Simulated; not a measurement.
# Zn2O4Tl2, PBE: a self-consistent calculation at fixed positions

Program: an electronic-structure code (development build), plane waves with its own PAW datasets. The cell is a known structure type with other elements put in, then strained and with its atoms displaced. It was generated, and needn't be a real material.

## Input

Lengths are in Å, energies in eV and positions fractional. Keys for the starting density, mixing and convergence are left out.

```yaml
crystal:
  lattice:
    - [5.664255, -0.058801, 0.074591]
    - [-2.883051, 4.978787, 0.032107]
    - [0.099429, -3.229237, 4.813036]
  atoms:
    - { symbol: Zn, position: [0.382522, 0.747042, 0.116169] }
    - { symbol: Zn, position: [0.625693, 0.25249, 0.881192] }
    - { symbol: O, position: [0.490593, 0.997415, 0.50045] }
    - { symbol: O, position: [0.50267, 0.001099, 0.004575] }
    - { symbol: O, position: [0.991238, 0.497613, 0.004838] }
    - { symbol: O, position: [0.51378, 0.508277, 0.001839] }
    - { symbol: Tl, position: [0.124491, 0.238922, 0.365219] }
    - { symbol: Tl, position: [0.878283, 0.752938, 0.633075] }
kpoints:
  mp_grid: { grid: [4, 4, 4], shift: [0.0, 0.0, 0.0] }
magnetization:
  spin_polarized: false
scf:
  occupations: { method: fermi_dirac }
  lower_state_search: "off"
hamiltonian:
  pseudopotentials: { kind: paw }
  xc: pbe
basis:
  ecutwfc: 420
```

## Result

- Free energy: -31789.1835 eV per cell, -3973.6479 eV per atom (its zero depends on the PAW datasets)
- Energy extrapolated to zero smearing: -31789.0853 eV per cell
- Valence electrons: 74
- k-points at the start of the run: 36
- Spin: not polarised

Electrons near each atom are the smooth valence density's integral over a sphere (radii in Å: Zn 1.40, O 0.95, Tl 1.40). The spheres may overlap, only waves up to 11 Å⁻¹ are summed, and the values aren't ionic charges.

| Atom | Electrons |
|---|---|
| Zn 1 | 13.26 |
| Zn 2 | 13.50 |
| O 3 | 5.59 |
| O 4 | 5.74 |
| O 5 | 5.69 |
| O 6 | 5.73 |
| Tl 7 | 11.08 |
| Tl 8 | 11.08 |

Long-wave Fourier components of the smooth valence density, as its integral over the cell times exp(-iG·r), in electrons:

| h k l | d, Å | Re | Im |
|---|---|---|---|
| 0 0 1 | 4.856 | 12.8 | -0.33 |
| 1 -1 0 | 4.682 | -10.4 | -0.69 |
| 1 0 0 | 4.671 | -11.5 | 0.79 |
| 0 1 -1 | 4.644 | -10.8 | 0.36 |
| 0 1 0 | 4.149 | 0.47 | 0.28 |
| 1 -1 1 | 4.117 | 0.26 | 0.12 |
| 1 0 -1 | 3.980 | -0.53 | 1.13 |
| 1 0 1 | 2.971 | -30.1 | 1.34 |
| 1 -1 -1 | 2.923 | -29.6 | 0.82 |
| 0 1 -2 | 2.893 | -29.4 | 0.17 |
| 1 -2 1 | 2.877 | 29.3 | -0.86 |
| 2 -1 0 | 2.831 | 28.9 | -0.97 |
| 1 1 -1 | 2.824 | 28.8 | -1.05 |
| 0 1 1 | 2.543 | -6.76 | -0.05 |

This state isn't known to be the ground state.
